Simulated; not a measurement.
# Mg2F2N4, PBE: a self-consistent calculation at fixed positions

Program: an electronic-structure code (development build), plane waves with its own PAW datasets. The cell is a known structure type with other elements put in, then strained and with its atoms displaced. It was generated, and needn't be a real material.

## Input

Lengths are in Å, energies in eV and positions fractional. Keys for the starting density, mixing and convergence are left out.

```yaml
crystal:
  lattice:
    - [2.822028, 0.013537, -0.006741]
    - [-1.399286, 2.482824, -0.015444]
    - [-0.024435, -0.078746, 10.368937]
  atoms:
    - { symbol: Mg, position: [0.993836, 0.019055, 0.995202] }
    - { symbol: Mg, position: [0.005194, 0.978309, 0.491054] }
    - { symbol: F, position: [0.299272, 0.659588, 0.74908] }
    - { symbol: F, position: [0.654672, 0.31927, 0.250494] }
    - { symbol: "N", position: [0.354055, 0.676057, 0.135595] }
    - { symbol: "N", position: [0.662079, 0.354099, 0.631898] }
    - { symbol: "N", position: [0.369563, 0.683308, 0.357322] }
    - { symbol: "N", position: [0.682153, 0.340738, 0.866299] }
kpoints:
  mp_grid: { grid: [7, 7, 2], shift: [0.0, 0.5, 0.0] }
magnetization:
  spin_polarized: false
scf:
  occupations: { method: fermi_dirac, width: 0.0728 }
  lower_state_search: "off"
hamiltonian:
  pseudopotentials: { kind: paw }
  xc: pbe
basis:
  ecutwfc: 420
```

## Result

- Free energy: -6979.4485 eV per cell, -872.4311 eV per atom (its zero depends on the PAW datasets)
- Energy extrapolated to zero smearing: -6979.3772 eV per cell
- Valence electrons: 54
- k-points at the start of the run: 50
- Spin: not polarised

Electrons near each atom are the smooth valence density's integral over a sphere (radii in Å: Mg 1.40, F 0.96, N 1.02). The spheres may overlap, only waves up to 11 Å⁻¹ are summed, and the values aren't ionic charges.

| Atom | Electrons |
|---|---|
| Mg 1 | 9.75 |
| Mg 2 | 9.69 |
| F 3 | 6.48 |
| F 4 | 6.51 |
| N 5 | 4.43 |
| N 6 | 4.41 |
| N 7 | 4.48 |
| N 8 | 4.47 |

Long-wave Fourier components of the smooth valence density, as its integral over the cell times exp(-iG·r), in electrons:

| h k l | d, Å | Re | Im |
|---|---|---|---|
| 0 0 1 | 10.368 | 0.08 | -0.49 |
| 0 0 2 | 5.184 | 2.03 | 1.38 |
| 0 0 3 | 3.456 | 0.39 | 0.15 |
| 0 0 4 | 2.592 | 11.8 | 1.75 |
| 0 1 0 | 2.489 | 3.01 | 0.31 |
| 1 0 0 | 2.465 | 2.97 | 0.12 |
| 1 -1 0 | 2.445 | 2.84 | -0.35 |
| 0 1 -1 | 2.429 | 1.31 | -0.57 |
| 0 1 1 | 2.412 | -1.22 | -2.86 |
| 1 0 -1 | 2.404 | -1.49 | -1.30 |
| 1 0 1 | 2.392 | 2.11 | 2.09 |
| 1 -1 1 | 2.382 | -1.01 | 1.51 |
| 1 -1 -1 | 2.378 | 0.24 | 3.09 |
| 0 1 -2 | 2.257 | 16.8 | -1.28 |

This state isn't known to be the ground state.
